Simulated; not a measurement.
# Cu2Sc2O4, r2SCAN: a self-consistent calculation at fixed positions

Program: an electronic-structure code (development build), plane waves with its own PAW datasets. The cell matches entry 4000163 of the Crystallography Open Database, at 1.040 times its volume per atom.

## Input

Lengths are in Å, energies in eV and positions fractional. Keys for the starting density, mixing and convergence are left out.

```yaml
crystal:
  lattice:
    - [3.26124253, 0.0, 0.0]
    - [-1.63062127, 2.82431972, 0.0]
    - [0.0, 0.0, 11.55401219]
  atoms:
    - { symbol: Cu, position: [0.3333, 0.6667, 0.25] }
    - { symbol: Cu, position: [0.6666, 0.3333, 0.75] }
    - { symbol: Sc, position: [0.0, 0.0, 0.0] }
    - { symbol: Sc, position: [0.0, 0.0, 0.5] }
    - { symbol: O, position: [0.3333, 0.6667, 0.08955] }
    - { symbol: O, position: [0.6666, 0.3333, 0.58955] }
    - { symbol: O, position: [0.3333, 0.6667, 0.41045] }
    - { symbol: O, position: [0.6667, 0.3334, 0.91045] }
kpoints:
  mp_grid: { grid: [6, 6, 2], shift: [0.0, 0.0, 0.0] }
magnetization:
  spin_polarized: true
scf:
  occupations: { method: cold, width: 0.0188 }
hamiltonian:
  pseudopotentials: { kind: paw }
  xc: r2scan
basis:
  ecutwfc: 500
```

## Result

- Free energy: -19828.2586 eV per cell, -2478.5323 eV per atom (its zero depends on the PAW datasets)
- Energy extrapolated to zero smearing: -19828.2586 eV per cell
- Valence electrons: 84
- k-points at the start of the run: 40
- Spin: collinear, with every site's spin moment under 0.01 μB

Electrons near each atom are the smooth valence density's integral over a sphere (radii in Å: Cu 1.40, Sc 1.40, O 0.95). The spheres may overlap, only waves up to 11 Å⁻¹ are summed, and the values aren't ionic charges.

| Atom | Electrons |
|---|---|
| Cu 1 | 18.89 |
| Cu 2 | 18.89 |
| Sc 3 | 9.80 |
| Sc 4 | 9.80 |
| O 5 | 5.78 |
| O 6 | 5.78 |
| O 7 | 5.78 |
| O 8 | 5.78 |

Long-wave Fourier components of the smooth valence density, as its integral over the cell times exp(-iG·r), in electrons:

| h k l | d, Å | Re | Im |
|---|---|---|---|
| 0 0 2 | 5.777 | -7.15 | 0.00 |
| 0 0 4 | 2.889 | 29.8 | 0.00 |
| 0 1 0 | 2.824 | -11.0 | 0.00 |
| 1 -1 0 | 2.824 | -11.0 | -0.01 |
| 1 0 0 | 2.824 | -11.0 | -0.01 |
| 0 1 1 | 2.744 | 32.0 | 0.00 |
| 0 1 -1 | 2.744 | -32.0 | 0.00 |
| 1 -1 1 | 2.744 | 32.0 | 0.01 |
| 1 -1 -1 | 2.744 | -32.0 | -0.01 |
| 1 0 1 | 2.744 | -32.0 | -0.01 |
| 1 0 -1 | 2.744 | 32.0 | 0.01 |
| 0 1 2 | 2.537 | 20.7 | 0.00 |
| 0 1 -2 | 2.537 | 20.7 | 0.00 |
| 1 -1 2 | 2.537 | 20.7 | 0.00 |

This state isn't known to be the ground state.
